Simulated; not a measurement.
# YKF2, r2SCAN: a self-consistent calculation at fixed positions

Program: an electronic-structure code (development build), plane waves with its own PAW datasets. The cell is a known structure type with other elements put in, at an estimated volume. It was generated, and needn't be a real material.

## Input

Lengths are in Å, energies in eV and positions fractional. Keys for the starting density, mixing and convergence are left out.

```yaml
crystal:
  lattice:
    - [3.695636, 0.0, 0.0]
    - [-1.847818, 3.200521, 0.0]
    - [-1.847818, 1.06684, 6.952755]
  atoms:
    - { symbol: "Y", position: [0.5, 0.5, 0.5] }
    - { symbol: K, position: [0.0, 0.0, 0.0] }
    - { symbol: F, position: [0.2309, 0.7691, 0.6927] }
    - { symbol: F, position: [0.7691, 0.2309, 0.3073] }
kpoints:
  mp_grid: { grid: [6, 6, 3], shift: [0.0, 0.0, 0.5] }
magnetization:
  spin_polarized: false
scf:
  occupations: { method: fermi_dirac }
  lower_state_search: "off"
hamiltonian:
  pseudopotentials: { kind: paw }
  xc: r2scan
basis:
  ecutwfc: 500
```

## Result

- Free energy: -7025.2351 eV per cell, -1756.3088 eV per atom (its zero depends on the PAW datasets)
- Energy extrapolated to zero smearing: -7025.1927 eV per cell
- Valence electrons: 34
- k-points at the start of the run: 34
- Spin: not polarised

Electrons near each atom are the smooth valence density's integral over a sphere (radii in Å: Y 1.40, K 1.40, F 0.96). The spheres may overlap, only waves up to 11 Å⁻¹ are summed, and the values aren't ionic charges.

| Atom | Electrons |
|---|---|
| Y 1 | 8.82 |
| K 2 | 7.85 |
| F 3 | 6.70 |
| F 4 | 6.70 |

Long-wave Fourier components of the smooth valence density, as its integral over the cell times exp(-iG·r), in electrons:

| h k l | d, Å | Re | Im |
|---|---|---|---|
| 0 0 1 | 6.953 | -6.21 | 0.00 |
| 0 0 2 | 3.476 | 2.89 | 0.00 |
| 1 0 0 | 3.163 | 1.12 | 0.00 |
| 1 -1 -1 | 3.163 | 1.12 | 0.00 |
| 0 1 0 | 3.163 | 1.12 | 0.00 |
| 0 1 1 | 3.060 | -0.34 | 0.00 |
| 1 0 -1 | 3.060 | -0.34 | 0.00 |
| 1 -1 0 | 3.060 | -0.34 | 0.00 |
| 0 1 -1 | 2.728 | 18.5 | 0.00 |
| 1 0 1 | 2.728 | 18.5 | 0.00 |
| 1 -1 -2 | 2.728 | 18.5 | 0.00 |
| 0 1 2 | 2.539 | 5.46 | 0.00 |
| 1 0 -2 | 2.539 | 5.46 | 0.00 |
| 1 -1 1 | 2.539 | 5.46 | 0.00 |

This state isn't known to be the ground state.
